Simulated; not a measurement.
# Br12Cr2Bi2, a composed functional: a self-consistent calculation at fixed positions

Program: an electronic-structure code (development build), plane waves with its own PAW datasets. The cell is a known structure type with other elements put in, then strained and with its atoms displaced. It was generated, and needn't be a real material.

## Input

Lengths are in Å, energies in eV and positions fractional. Keys for the starting density, mixing and convergence are left out.

```yaml
crystal:
  lattice:
    - [7.57442, -0.117979, -0.182772]
    - [-1.363598, 7.347086, -0.030107]
    - [-2.273267, -2.71507, 9.109888]
  atoms:
    - { symbol: Br, position: [0.814685, 0.650099, 0.295011] }
    - { symbol: Br, position: [0.176507, 0.369606, 0.710391] }
    - { symbol: Cr, position: [0.726684, 0.320903, 0.162755], spin: 3.0 }
    - { symbol: Cr, position: [0.273977, 0.669467, 0.828646], spin: 3.0 }
    - { symbol: Bi, position: [0.465452, 0.792723, 0.297935] }
    - { symbol: Bi, position: [0.527284, 0.190639, 0.706463] }
    - { symbol: Br, position: [0.283502, 0.531979, 0.360621] }
    - { symbol: Br, position: [0.703201, 0.459189, 0.634727] }
    - { symbol: Br, position: [0.41301, 0.238701, 0.042715] }
    - { symbol: Br, position: [0.570578, 0.77129, 0.942479] }
    - { symbol: Br, position: [0.831509, 0.149265, 0.303289] }
    - { symbol: Br, position: [0.185587, 0.855736, 0.702511] }
    - { symbol: Br, position: [0.863227, 0.265918, 0.95533] }
    - { symbol: Br, position: [0.148734, 0.728761, 0.04285] }
    - { symbol: Br, position: [0.702752, 0.934301, 0.608243] }
    - { symbol: Br, position: [0.29497, 0.062445, 0.407753] }
kpoints:
  mp_grid: { grid: [3, 3, 2], shift: [0.5, 0.0, 0.0] }
magnetization:
  spin_polarized: true
scf:
  occupations: { method: cold, width: 0.1237 }
hamiltonian:
  pseudopotentials: { kind: paw }
  xc: { exchange: { slater: 0.64, rpbe: 0.36 }, correlation: pbe }
total_charge: 2
basis:
  ecutwfc: 420
```

## Result

- Free energy: -63387.0210 eV per cell, -3961.6888 eV per atom (its zero depends on the PAW datasets)
- Energy extrapolated to zero smearing: -63387.0210 eV per cell
- Valence electrons: 140
- k-points at the start of the run: 10
- Spin: collinear
- Total spin moment of the cell: about 4.0 μB

Electrons near each atom are the smooth valence density's integral over a sphere (radii in Å: Br 1.40, Cr 1.40, Bi 1.40). The spheres may overlap, only waves up to 11 Å⁻¹ are summed, and the values aren't ionic charges. The spin moments are the program's own, from other spheres that don't overlap.

| Atom | Electrons | Spin moment, μB |
|---|---|---|
| Br 1 | 5.98 | -0.04 |
| Br 2 | 6.11 | -0.01 |
| Cr 3 | 13.43 | 1.90 |
| Cr 4 | 13.92 | 1.66 |
| Bi 5 | 12.67 | 0.00 |
| Bi 6 | 12.66 | 0.01 |
| Br 7 | 6.05 | 0.00 |
| Br 8 | 6.02 | 0.00 |
| Br 9 | 6.00 | -0.02 |
| Br 10 | 6.10 | 0.00 |
| Br 11 | 6.04 | -0.03 |
| Br 12 | 6.09 | -0.01 |
| Br 13 | 5.95 | -0.05 |
| Br 14 | 5.95 | -0.04 |
| Br 15 | 5.99 | 0.00 |
| Br 16 | 5.99 | -0.01 |

Long-wave Fourier components of the smooth valence density, as its integral over the cell times exp(-iG·r), in electrons:

| h k l | d, Å | Re | Im |
|---|---|---|---|
| 0 0 1 | 9.028 | 3.76 | 1.62 |
| 1 0 0 | 7.058 | -28.3 | -1.67 |
| 0 1 0 | 6.990 | -4.82 | 0.19 |
| 1 0 -1 | 6.658 | -13.2 | 1.36 |
| 0 1 -1 | 6.558 | -11.8 | -1.98 |
| 1 -1 0 | 5.822 | -35.6 | 2.38 |
| 1 -1 -1 | 4.911 | -15.7 | 2.00 |
| 1 -1 1 | 4.876 | -7.30 | -0.99 |
| 1 0 1 | 4.872 | 20.0 | -1.29 |
| 0 1 1 | 4.867 | -7.30 | -0.29 |
| 1 1 -1 | 4.736 | 35.9 | 2.25 |
| 0 0 2 | 4.514 | -28.0 | 0.91 |
| 1 0 -2 | 4.491 | -13.0 | 0.40 |
| 0 1 -2 | 4.447 | 30.7 | -1.45 |

This state isn't known to be the ground state.
